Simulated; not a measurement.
# Cd2Cr4O8, a composed functional: a self-consistent calculation at fixed positions

Program: an electronic-structure code (development build), plane waves with its own PAW datasets. The cell is a known structure type with other elements put in, then strained and with its atoms displaced. It was generated, and needn't be a real material.

## Input

Lengths are in Å, energies in eV and positions fractional. Keys for the starting density, mixing and convergence are left out.

```yaml
crystal:
  lattice:
    - [-0.035589, 4.412652, 4.386275]
    - [4.26709, -0.001838, 4.352525]
    - [4.113234, 4.225045, 0.152017]
  atoms:
    - { symbol: Cd, position: [0.104176, 0.127514, 0.114103] }
    - { symbol: Cd, position: [0.888017, 0.881372, 0.877708] }
    - { symbol: Cr, position: [0.48924, 0.510313, 0.516142] }
    - { symbol: Cr, position: [0.000718, 0.510638, 0.49646] }
    - { symbol: Cr, position: [0.508808, 0.48813, 0.997824] }
    - { symbol: Cr, position: [0.543052, 0.985992, 0.486969] }
    - { symbol: O, position: [0.251318, 0.275941, 0.283125] }
    - { symbol: O, position: [0.316836, 0.713127, 0.730044] }
    - { symbol: O, position: [0.279105, 0.263763, 0.693591] }
    - { symbol: O, position: [0.739262, 0.295942, 0.746293] }
    - { symbol: O, position: [0.704126, 0.273717, 0.247786] }
    - { symbol: O, position: [0.752078, 0.728915, 0.734482] }
    - { symbol: O, position: [0.265989, 0.697251, 0.261046] }
    - { symbol: O, position: [0.719599, 0.740008, 0.297438] }
kpoints:
  mp_grid: { grid: [4, 4, 4], shift: [0.0, 0.0, 0.0] }
magnetization:
  spin_polarized: false
scf:
  occupations: { method: gaussian, width: 0.0351 }
  lower_state_search: "off"
hamiltonian:
  pseudopotentials: { kind: paw }
  xc: { exchange: b88, correlation: vwn5 }
basis:
  ecutwfc: 420
```

## Result

- Free energy: -34905.8689 eV per cell, -2493.2763 eV per atom (its zero depends on the PAW datasets)
- Energy extrapolated to zero smearing: -34905.8619 eV per cell
- Valence electrons: 144
- k-points at the start of the run: 36
- Spin: not polarised

Electrons near each atom are the smooth valence density's integral over a sphere (radii in Å: Cd 1.40, Cr 1.40, O 0.95). The spheres may overlap, only waves up to 11 Å⁻¹ are summed, and the values aren't ionic charges.

| Atom | Electrons |
|---|---|
| Cd 1 | 19.06 |
| Cd 2 | 19.06 |
| Cr 3 | 14.26 |
| Cr 4 | 14.15 |
| Cr 5 | 14.32 |
| Cr 6 | 14.04 |
| O 7 | 5.72 |
| O 8 | 5.82 |
| O 9 | 5.77 |
| O 10 | 5.79 |
| O 11 | 5.81 |
| O 12 | 5.77 |
| O 13 | 5.76 |
| O 14 | 5.83 |

Long-wave Fourier components of the smooth valence density, as the integral over the cell of the density times exp(-iG·r), in electrons:

| h k l | d, Å | Re | Im |
|---|---|---|---|
| 1 0 0 | 5.029 | -3.39 | 3.81 |
| 0 1 0 | 4.981 | -7.05 | 0.86 |
| 1 1 1 | 4.974 | 10.7 | -0.91 |
| 0 0 1 | 4.744 | -4.68 | 0.70 |
| 1 0 1 | 4.313 | 4.22 | -0.49 |
| 1 1 0 | 4.289 | 4.03 | 3.20 |
| 0 1 1 | 4.204 | 1.97 | -5.43 |
| 2 1 1 | 3.111 | -27.2 | 0.76 |
| 1 -1 0 | 3.081 | 29.6 | 5.55 |
| 1 2 1 | 3.047 | -28.7 | -3.06 |
| 0 1 -1 | 2.977 | 27.9 | -2.48 |
| 1 0 -1 | 2.959 | 27.8 | 0.98 |
| 1 1 2 | 2.945 | -27.7 | -3.60 |
| 2 0 1 | 2.652 | -31.2 | 1.76 |

This state isn't known to be the ground state. Spin polarisation was switched off, and a magnetic state may lie much lower.
